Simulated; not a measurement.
# NaClGa4Sb4, r2SCAN: a self-consistent calculation at fixed positions

Program: an electronic-structure code (development build), plane waves with its own PAW datasets. The cell is a stack of two films. It was generated, and needn't be a real material.

## Input

Lengths are in Å, energies in eV and positions fractional. Keys for the starting density, mixing and convergence are left out.

```yaml
crystal:
  lattice:
    - [4.215647, 0.049275, 0.021659]
    - [2.150497, 3.722333, 0.019164]
    - [0.09758, 0.043358, 19.347189]
  atoms:
    - { symbol: Na, position: [0.965992, 0.952912, 0.04112] }
    - { symbol: Cl, position: [0.671699, 0.595189, 0.117346] }
    - { symbol: Ga, position: [0.863358, 0.822398, 0.241975] }
    - { symbol: Ga, position: [0.158038, 0.235967, 0.434886] }
    - { symbol: Ga, position: [0.549894, 0.517011, 0.640669] }
    - { symbol: Ga, position: [0.873984, 0.868947, 0.838219] }
    - { symbol: Sb, position: [0.159605, 0.231775, 0.28259] }
    - { symbol: Sb, position: [0.529977, 0.547942, 0.495578] }
    - { symbol: Sb, position: [0.880027, 0.88631, 0.686842] }
    - { symbol: Sb, position: [0.195985, 0.231875, 0.900412] }
kpoints:
  mp_grid: { grid: [5, 5, 1], shift: [0.5, 0.0, 0.5] }
magnetization:
  spin_polarized: false
scf:
  occupations: { method: fermi_dirac }
  lower_state_search: "off"
hamiltonian:
  pseudopotentials: { kind: paw }
  xc: r2scan
basis:
  ecutwfc: 500
```

## Result

- Free energy: -43732.8974 eV per cell, -4373.2897 eV per atom (its zero depends on the PAW datasets)
- Energy extrapolated to zero smearing: -43732.8711 eV per cell
- Valence electrons: 128
- k-points at the start of the run: 13
- Spin: not polarised

Electrons near each atom are the smooth valence density's integral over a sphere (radii in Å: Na 1.40, Cl 1.28, Ga 1.40, Sb 1.40). The spheres may overlap, only waves up to 11 Å⁻¹ are summed, and the values aren't ionic charges.

| Atom | Electrons |
|---|---|
| Na 1 | 8.15 |
| Cl 2 | 6.19 |
| Ga 3 | 12.06 |
| Ga 4 | 11.91 |
| Ga 5 | 12.07 |
| Ga 6 | 11.87 |
| Sb 7 | 13.24 |
| Sb 8 | 13.13 |
| Sb 9 | 13.21 |
| Sb 10 | 13.12 |

Long-wave Fourier components of the smooth valence density, as its integral over the cell times exp(-iG·r), in electrons:

| h k l | d, Å | Re | Im |
|---|---|---|---|
| 0 0 1 | 19.346 | -10.3 | 3.44 |
| 0 0 2 | 9.673 | -8.01 | 5.73 |
| 0 0 3 | 6.449 | -2.29 | 13.8 |
| 0 0 4 | 4.837 | 1.94 | 12.7 |
| 0 0 5 | 3.869 | -28.3 | -54.0 |
| 1 1 0 | 3.699 | -4.54 | 2.16 |
| 0 1 0 | 3.697 | 5.52 | 1.23 |
| 1 1 1 | 3.640 | -22.7 | 27.9 |
| 0 1 1 | 3.634 | 10.6 | 5.76 |
| 0 1 -1 | 3.628 | 30.6 | 3.59 |
| 1 0 0 | 3.626 | 20.5 | 5.32 |
| 1 1 -1 | 3.626 | 5.27 | -2.98 |
| 1 0 1 | 3.568 | 8.55 | -3.14 |
| 1 0 -1 | 3.559 | 29.1 | 9.95 |

This state isn't known to be the ground state.
